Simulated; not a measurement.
# I4O4Br4, LDA: a self-consistent calculation at fixed positions

Program: an electronic-structure code (development build), plane waves with its own PAW datasets. The cell is strained, with displaced atoms. It was generated, and needn't be a real material.

## Input

Lengths are in Å, energies in eV and positions fractional. Keys for the starting density, mixing and convergence are left out.

```yaml
crystal:
  lattice:
    - [4.117258, -0.005442, 0.002871]
    - [-0.009706, 7.32815, -0.008184]
    - [0.006132, -0.009801, 8.765272]
  atoms:
    - { symbol: I, position: [0.985511, 0.250045, 0.110019] }
    - { symbol: I, position: [0.001765, 0.750285, 0.115173] }
    - { symbol: I, position: [0.504679, 0.004613, 0.889343] }
    - { symbol: I, position: [0.495292, 0.496885, 0.881787] }
    - { symbol: O, position: [0.002283, 0.002568, 0.987262] }
    - { symbol: O, position: [0.991817, 0.498136, 0.975011] }
    - { symbol: O, position: [0.501192, 0.25315, 0.023399] }
    - { symbol: O, position: [0.483945, 0.737475, 0.018394] }
    - { symbol: Br, position: [0.998175, 0.995986, 0.334284] }
    - { symbol: Br, position: [0.998833, 0.495815, 0.339279] }
    - { symbol: Br, position: [0.508156, 0.252955, 0.66768] }
    - { symbol: Br, position: [0.497985, 0.750065, 0.661283] }
kpoints:
  mp_grid: { grid: [5, 3, 2], shift: [0.0, 0.0, 0.5] }
magnetization:
  spin_polarized: false
scf:
  occupations: { method: cold, width: 0.0772 }
  lower_state_search: "off"
hamiltonian:
  pseudopotentials: { kind: paw }
  xc: lda
basis:
  ecutwfc: 420
```

## Result

- Free energy: -42402.0308 eV per cell, -3533.5026 eV per atom (its zero depends on the PAW datasets)
- Energy extrapolated to zero smearing: -42402.0319 eV per cell
- Valence electrons: 120
- k-points at the start of the run: 15
- Spin: not polarised

Electrons near each atom are the smooth valence density's integral over a sphere (radii in Å: I 1.40, O 0.95, Br 1.40). The spheres may overlap, only waves up to 11 Å⁻¹ are summed, and the values aren't ionic charges.

| Atom | Electrons |
|---|---|
| I 1 | 15.23 |
| I 2 | 15.17 |
| I 3 | 15.17 |
| I 4 | 15.21 |
| O 5 | 5.67 |
| O 6 | 5.65 |
| O 7 | 5.67 |
| O 8 | 5.65 |
| Br 9 | 6.08 |
| Br 10 | 6.07 |
| Br 11 | 6.10 |
| Br 12 | 6.06 |

Long-wave Fourier components of the smooth valence density, as its integral over the cell times exp(-iG·r), in electrons:

| h k l | d, Å | Re | Im |
|---|---|---|---|
| 0 0 1 | 8.765 | 57.3 | 0.17 |
| 0 1 0 | 7.328 | -0.64 | -0.87 |
| 0 1 -1 | 5.628 | -0.54 | -0.12 |
| 0 1 1 | 5.616 | 0.93 | -2.16 |
| 0 0 2 | 4.383 | 18.7 | -0.08 |
| 1 0 0 | 4.117 | -0.01 | 0.94 |
| 0 1 -2 | 3.765 | 0.02 | 0.20 |
| 0 1 2 | 3.758 | 1.24 | -1.43 |
| 1 0 1 | 3.729 | 0.56 | -41.0 |
| 1 0 -1 | 3.725 | -0.34 | 41.7 |
| 0 2 0 | 3.664 | 0.05 | -0.24 |
| 1 -1 0 | 3.594 | -1.39 | -0.07 |
| 1 1 0 | 3.586 | 2.44 | 0.88 |
| 0 2 -1 | 3.383 | -0.43 | -20.1 |

This state isn't known to be the ground state.
